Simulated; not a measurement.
# Li4Pt2, PBEsol: a self-consistent calculation at fixed positions

Program: an electronic-structure code (development build), plane waves with its own PAW datasets. The cell is a known structure type with other elements put in, at an estimated volume, with no exact symmetry. It was generated, and needn't be a real material.

## Input

Lengths are in Å, energies in eV and positions fractional. Keys for the starting density, mixing and convergence are left out.

```yaml
crystal:
  lattice:
    - [4.22325978, 0.05852233, 0.05011851]
    - [-2.02926566, 3.77257281, 2.77998864]
    - [2.09263039, -3.65262872, 2.66578531]
  atoms:
    - { symbol: Li, position: [0.34623, 0.07197, 0.402018] }
    - { symbol: Li, position: [0.337692, 0.579963, 0.907795] }
    - { symbol: Li, position: [0.630606, 0.441832, 0.086197] }
    - { symbol: Li, position: [0.631133, 0.890585, 0.604416] }
    - { symbol: Pt, position: [0.031508, 0.009911, 0.975737] }
    - { symbol: Pt, position: [0.963312, 0.479618, 0.492968] }
kpoints:
  mp_grid: { grid: [5, 4, 4], shift: [0.0, 0.0, 0.0] }
magnetization:
  spin_polarized: false
scf:
  occupations: { method: cold, width: 0.1982 }
  lower_state_search: "off"
hamiltonian:
  pseudopotentials: { kind: paw }
  xc: pbesol
basis:
  ecutwfc: 420
```

## Result

- Free energy: -25582.1487 eV per cell, -4263.6915 eV per atom (its zero depends on the PAW datasets)
- Energy extrapolated to zero smearing: -25582.1543 eV per cell
- Valence electrons: 48
- k-points at the start of the run: 42
- Spin: not polarised

Electrons near each atom are the smooth valence density's integral over a sphere (radii in Å: Li 1.40, Pt 1.40). The spheres may overlap, only waves up to 11 Å⁻¹ are summed, and the values aren't ionic charges.

| Atom | Electrons |
|---|---|
| Li 1 | 2.85 |
| Li 2 | 2.89 |
| Li 3 | 2.86 |
| Li 4 | 2.91 |
| Pt 5 | 16.94 |
| Pt 6 | 16.93 |

Long-wave Fourier components of the smooth valence density, as its integral over the cell times exp(-iG·r), in electrons:

| h k l | d, Å | Re | Im |
|---|---|---|---|
| 0 1 0 | 4.493 | -0.22 | -1.98 |
| 0 0 1 | 4.311 | 0.04 | 1.70 |
| 0 1 -1 | 3.738 | 21.8 | -1.70 |
| 1 0 0 | 3.719 | 20.1 | -0.04 |
| 1 -1 1 | 3.635 | 21.8 | 1.95 |
| 1 0 1 | 3.372 | 0.24 | -3.87 |
| 1 -1 0 | 3.299 | 0.37 | -2.71 |
| 0 1 1 | 2.720 | 12.4 | 2.40 |
| 1 1 0 | 2.566 | 0.10 | -6.08 |
| 1 -2 1 | 2.480 | -0.69 | 1.66 |
| 1 0 -1 | 2.467 | -0.27 | -4.56 |
| 1 -1 2 | 2.446 | 0.53 | -1.01 |
| 0 2 -1 | 2.304 | 0.96 | -3.73 |
| 0 2 0 | 2.247 | 18.3 | 1.02 |

This state isn't known to be the ground state.
